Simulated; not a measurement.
# Li4Mg2Se7S, PBE: a self-consistent calculation at fixed positions

Program: an electronic-structure code (development build), plane waves with its own PAW datasets. The cell is a crystal's, with a point defect. It was generated, and needn't be a real material.

## Input

Lengths are in Å, energies in eV and positions fractional. Keys for the starting density, mixing and convergence are left out.

```yaml
crystal:
  lattice:
    - [-0.029598, 5.776234, 5.550647]
    - [5.510226, 0.063609, 5.45744]
    - [5.459747, 5.632548, 0.114089]
  atoms:
    - { symbol: Li, position: [0.623389, 0.626682, 0.624389] }
    - { symbol: Li, position: [0.132432, 0.621063, 0.62128] }
    - { symbol: Li, position: [0.622312, 0.630291, 0.126408] }
    - { symbol: Li, position: [0.637595, 0.122024, 0.623943] }
    - { symbol: Mg, position: [0.001542, 0.001553, 0.995473] }
    - { symbol: Mg, position: [0.251712, 0.24433, 0.251503] }
    - { symbol: Se, position: [0.380717, 0.376266, 0.370825] }
    - { symbol: Se, position: [0.378254, 0.873979, 0.874156] }
    - { symbol: Se, position: [0.374837, 0.373596, 0.870758] }
    - { symbol: Se, position: [0.871624, 0.375675, 0.877835] }
    - { symbol: S, position: [0.861901, 0.383168, 0.37704] }
    - { symbol: Se, position: [0.87907, 0.86975, 0.866284] }
    - { symbol: Se, position: [0.381337, 0.864754, 0.380399] }
    - { symbol: Se, position: [0.875722, 0.870607, 0.381638] }
kpoints:
  mp_grid: { grid: [3, 3, 3], shift: [0.0, 0.0, 0.5] }
magnetization:
  spin_polarized: false
scf:
  occupations: { method: fermi_dirac }
  lower_state_search: "off"
hamiltonian:
  pseudopotentials: { kind: paw }
  xc: pbe
basis:
  ecutwfc: 420
```

## Result

- Free energy: -43856.8063 eV per cell, -3132.6290 eV per atom (its zero depends on the PAW datasets)
- Energy extrapolated to zero smearing: -43856.5312 eV per cell
- Valence electrons: 150
- k-points at the start of the run: 14
- Spin: not polarised

Electrons near each atom are the smooth valence density's integral over a sphere (radii in Å: Li 1.40, Mg 1.40, Se 1.40, S 1.32). The spheres may overlap, only waves up to 11 Å⁻¹ are summed, and the values aren't ionic charges.

| Atom | Electrons |
|---|---|
| Li 1 | 2.59 |
| Li 2 | 2.61 |
| Li 3 | 2.61 |
| Li 4 | 2.59 |
| Mg 5 | 9.33 |
| Mg 6 | 9.24 |
| Se 7 | 14.79 |
| Se 8 | 14.78 |
| Se 9 | 14.82 |
| Se 10 | 14.80 |
| S 11 | 5.04 |
| Se 12 | 14.80 |
| Se 13 | 14.83 |
| Se 14 | 14.81 |

Long-wave Fourier components of the smooth valence density, as its integral over the cell times exp(-iG·r), in electrons:

| h k l | d, Å | Re | Im |
|---|---|---|---|
| 1 0 0 | 6.494 | -2.59 | -11.0 |
| 1 1 1 | 6.450 | 10.4 | -2.57 |
| 0 1 0 | 6.352 | 10.9 | 2.85 |
| 0 0 1 | 6.276 | 10.6 | 2.75 |
| 1 0 1 | 5.669 | 0.48 | 9.65 |
| 0 1 1 | 5.499 | -0.78 | -9.49 |
| 1 1 0 | 5.444 | 0.75 | 8.92 |
| 2 1 1 | 4.002 | 24.7 | -0.20 |
| 1 -1 0 | 3.976 | 24.7 | -0.63 |
| 1 1 2 | 3.919 | 7.01 | -2.07 |
| 1 2 1 | 3.877 | 6.93 | -0.56 |
| 1 0 -1 | 3.861 | 24.4 | -1.94 |
| 0 1 -1 | 3.856 | 6.89 | -2.83 |
| 2 0 1 | 3.445 | 3.09 | 14.5 |

This state isn't known to be the ground state.
